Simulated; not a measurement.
# Ni2Si2Ce, PBE: a self-consistent calculation at fixed positions

Program: an electronic-structure code (development build), plane waves with its own PAW datasets. The cell is a known structure type with other elements put in, at an estimated volume. It was generated, and needn't be a real material.

## Input

Lengths are in Å, energies in eV and positions fractional. Keys for the starting density, mixing and convergence are left out.

```yaml
crystal:
  lattice:
    - [0.0, 4.13505973, 0.0]
    - [4.13505973, 0.0, 0.0]
    - [2.06752986, 2.06752986, -4.95958146]
  atoms:
    - { symbol: Ni, position: [0.75, 0.25, 0.5], spin: 3.12 }
    - { symbol: Ni, position: [0.25, 0.75, 0.5], spin: 3.12 }
    - { symbol: Si, position: [0.372, 0.372, 0.256], spin: 0.6 }
    - { symbol: Si, position: [0.628, 0.628, 0.744], spin: 0.6 }
    - { symbol: Ce, position: [0.0, 0.0, 0.0], spin: -3.64 }
kpoints:
  mp_grid: { grid: [5, 5, 4], shift: [0.5, 0.5, 0.0] }
magnetization:
  spin_polarized: true
scf:
  occupations: { method: fermi_dirac }
  lower_state_search: "off"
hamiltonian:
  pseudopotentials: { kind: paw }
  xc: pbe
basis:
  ecutwfc: 420
```

## Result

- Free energy: -19530.5771 eV per cell, -3906.1154 eV per atom (its zero depends on the PAW datasets)
- Valence electrons: 56
- Spin: collinear
- Total spin moment of the cell: about -0.5 μB

Electrons near each atom are the smooth valence density's integral over a sphere (radii in Å: Ni 1.38, Si 1.40, Ce 1.40). The spheres may overlap, only waves up to 11 Å⁻¹ are summed, and the values aren't ionic charges. The spin moments are the program's own, from other spheres that don't overlap.

| Atom | Electrons | Spin moment, μB |
|---|---|---|
| Ni 1 | 17.75 | 0.01 |
| Ni 2 | 17.75 | 0.01 |
| Si 3 | 3.52 | 0.00 |
| Si 4 | 3.52 | 0.00 |
| Ce 5 | 9.35 | -0.43 |

Long-wave Fourier components of the smooth valence density, as its integral over the cell times exp(-iG·r), in electrons:

| h k l | d, Å | Re | Im |
|---|---|---|---|
| 0 0 1 | 4.960 | -24.2 | 0.00 |
| 0 1 0 | 3.817 | 3.84 | 0.00 |
| 0 1 1 | 3.817 | 3.84 | 0.00 |
| 1 0 0 | 3.817 | 3.84 | 0.00 |
| 1 0 1 | 3.817 | 3.84 | 0.00 |
| 1 1 1 | 2.924 | -20.7 | 0.00 |
| 1 -1 0 | 2.924 | -20.7 | 0.00 |
| 0 1 -1 | 2.582 | 4.28 | 0.00 |
| 1 0 -1 | 2.582 | 4.28 | 0.00 |
| 0 1 2 | 2.582 | 4.28 | 0.00 |
| 1 0 2 | 2.582 | 4.28 | 0.00 |
| 1 1 0 | 2.519 | 27.8 | 0.00 |
| 1 1 2 | 2.519 | 27.8 | 0.00 |
| 1 -1 1 | 2.519 | 27.8 | 0.00 |

This state isn't known to be the ground state. An open f shell has many self-consistent states, and a run often ends in a higher one.
